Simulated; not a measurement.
# O7Zn2V2, r2SCAN: a self-consistent calculation at fixed positions

Program: an electronic-structure code (development build), plane waves with its own PAW datasets. The cell is strained, with displaced atoms. It was generated, and needn't be a real material.

## Input

Lengths are in Å, energies in eV and positions fractional. Keys for the starting density, mixing and convergence are left out.

```yaml
crystal:
  lattice:
    - [3.49214204, 4.1760909, 0.0320858]
    - [3.44781302, -4.13967759, -0.04465955]
    - [1.5882473, -0.03516951, -4.69868069]
  atoms:
    - { symbol: O, position: [0.41106425, 0.41575226, 0.80135021] }
    - { symbol: O, position: [0.58944757, 0.59906561, 0.20577688] }
    - { symbol: O, position: [0.36868212, 0.06123033, 0.28789998] }
    - { symbol: O, position: [0.92690965, 0.63975995, 0.71285537] }
    - { symbol: O, position: [0.63224901, 0.93112056, 0.70851755] }
    - { symbol: O, position: [0.06597985, 0.38449607, 0.30113094] }
    - { symbol: Zn, position: [0.32311894, 0.71332653, 0.49823294] }
    - { symbol: Zn, position: [0.66954306, 0.31216966, 0.49679737] }
    - { symbol: V, position: [0.22687176, 0.23287526, 0.09356614], spin: 2.0 }
    - { symbol: V, position: [0.78531692, 0.78324178, 0.89878277], spin: 2.0 }
    - { symbol: O, position: [0.99899968, 0.99516374, 0.99961342] }
kpoints:
  mp_grid: { grid: [4, 4, 4], shift: [0.0, 0.0, 0.0] }
magnetization:
  spin_polarized: true
scf:
  occupations: { method: fermi_dirac, width: 0.0298 }
hamiltonian:
  pseudopotentials: { kind: paw }
  xc: r2scan
basis:
  ecutwfc: 500
```

## Result

- Free energy: -16469.4713 eV per cell, -1497.2247 eV per atom (its zero depends on the PAW datasets)
- Energy extrapolated to zero smearing: -16469.4713 eV per cell
- Valence electrons: 92
- k-points at the start of the run: 36
- Spin: collinear, with every site's spin moment under 0.01 μB

Electrons near each atom are the smooth valence density's integral over a sphere (radii in Å: O 0.95, Zn 1.40, V 1.40). The spheres may overlap, only waves up to 11 Å⁻¹ are summed, and the values aren't ionic charges.

| Atom | Electrons |
|---|---|
| O 1 | 5.90 |
| O 2 | 5.84 |
| O 3 | 5.90 |
| O 4 | 5.98 |
| O 5 | 5.92 |
| O 6 | 5.76 |
| Zn 7 | 11.34 |
| Zn 8 | 11.22 |
| V 9 | 15.57 |
| V 10 | 16.51 |
| O 11 | 5.83 |

Long-wave Fourier components of the smooth valence density, as the integral over the cell of the density times exp(-iG·r), in electrons:

| h k l | d, Å | Re | Im |
|---|---|---|---|
| 1 0 0 | 5.195 | -6.86 | -0.03 |
| 0 1 0 | 5.115 | -4.11 | 1.80 |
| 0 0 1 | 4.695 | -0.07 | 0.07 |
| 1 -1 0 | 4.157 | 15.1 | -1.00 |
| 0 1 1 | 4.024 | -6.21 | 0.34 |
| 1 0 1 | 4.001 | -3.74 | 0.56 |
| 1 1 0 | 3.285 | -7.92 | 0.73 |
| 1 1 1 | 3.223 | -38.1 | 2.47 |
| 1 -1 -1 | 3.142 | 34.4 | -0.49 |
| 1 0 -1 | 3.126 | 27.0 | -0.84 |
| 1 -1 1 | 3.084 | 34.4 | 2.47 |
| 0 1 -1 | 3.080 | 23.8 | -1.31 |
| 2 0 0 | 2.598 | -10.4 | 0.91 |
| 2 -1 0 | 2.568 | 11.8 | 1.64 |

This state isn't known to be the ground state.
